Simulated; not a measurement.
# O6K4Si2Li2, r2SCAN: a self-consistent calculation at fixed positions

Program: an electronic-structure code (development build), plane waves with its own PAW datasets. The cell is a known structure type with other elements put in, at an estimated volume. It was generated, and needn't be a real material.

## Input

Lengths are in Å, energies in eV and positions fractional. Keys for the starting density, mixing and convergence are left out.

```yaml
crystal:
  lattice:
    - [4.497255, 3.121539, 0.0]
    - [4.497255, -3.121539, 0.0]
    - [1.643128, 0.0, -7.369041]
  atoms:
    - { symbol: O, position: [0.9067, 0.5765, 0.9137] }
    - { symbol: O, position: [0.4235, 0.0933, 0.0863] }
    - { symbol: K, position: [0.0, 0.0, 0.0] }
    - { symbol: Si, position: [0.4888, 0.2146, 0.2167] }
    - { symbol: Si, position: [0.7854, 0.5112, 0.7833] }
    - { symbol: Li, position: [0.5423, 0.7355, 0.0305] }
    - { symbol: Li, position: [0.2645, 0.4577, 0.9695] }
    - { symbol: K, position: [0.4933, 0.1593, 0.6755] }
    - { symbol: K, position: [0.8407, 0.5067, 0.3245] }
    - { symbol: O, position: [0.5051, 0.6299, 0.7868] }
    - { symbol: O, position: [0.3701, 0.4949, 0.2132] }
    - { symbol: O, position: [0.6768, 0.0606, 0.3337] }
    - { symbol: O, position: [0.9394, 0.3232, 0.6663] }
    - { symbol: K, position: [0.1646, 0.8354, 0.5] }
kpoints:
  mp_grid: { grid: [4, 4, 3], shift: [0.5, 0.5, 0.0] }
magnetization:
  spin_polarized: false
scf:
  occupations: { method: fermi_dirac }
  lower_state_search: "off"
hamiltonian:
  pseudopotentials: { kind: paw }
  xc: r2scan
basis:
  ecutwfc: 500
```

## Result

- Free energy: -11276.0517 eV per cell, -805.4323 eV per atom (its zero depends on the PAW datasets)
- Energy extrapolated to zero smearing: -11276.0228 eV per cell
- Valence electrons: 86
- k-points at the start of the run: 16
- Spin: not polarised

Electrons near each atom are the smooth valence density's integral over a sphere (radii in Å: O 0.95, K 1.40, Si 1.40, Li 1.40). The spheres may overlap, only waves up to 11 Å⁻¹ are summed, and the values aren't ionic charges.

| Atom | Electrons |
|---|---|
| O 1 | 6.00 |
| O 2 | 6.00 |
| K 3 | 7.93 |
| Si 4 | 9.53 |
| Si 5 | 9.53 |
| Li 6 | 3.54 |
| Li 7 | 3.54 |
| K 8 | 7.89 |
| K 9 | 7.89 |
| O 10 | 5.98 |
| O 11 | 5.98 |
| O 12 | 5.98 |
| O 13 | 5.98 |
| K 14 | 7.86 |

Long-wave Fourier components of the smooth valence density, as its integral over the cell times exp(-iG·r), in electrons:

| h k l | d, Å | Re | Im |
|---|---|---|---|
| 0 0 1 | 7.369 | 6.13 | 0.00 |
| 0 1 0 | 5.088 | -3.97 | -3.86 |
| 1 0 0 | 5.088 | -3.97 | 3.86 |
| 0 1 1 | 4.458 | -2.68 | -1.66 |
| 1 0 1 | 4.458 | -2.68 | 1.66 |
| 1 1 0 | 4.389 | -0.83 | 0.00 |
| 1 1 1 | 4.194 | 6.48 | 0.00 |
| 0 1 -1 | 3.960 | -1.08 | 5.10 |
| 1 0 -1 | 3.960 | -1.08 | -5.10 |
| 0 0 2 | 3.684 | -3.61 | 0.00 |
| 1 1 -1 | 3.455 | -14.2 | 0.00 |
| 1 1 2 | 3.184 | 6.71 | 0.00 |
| 0 1 2 | 3.181 | 2.86 | 0.46 |
| 1 0 2 | 3.181 | 2.86 | -0.46 |

This state isn't known to be the ground state.
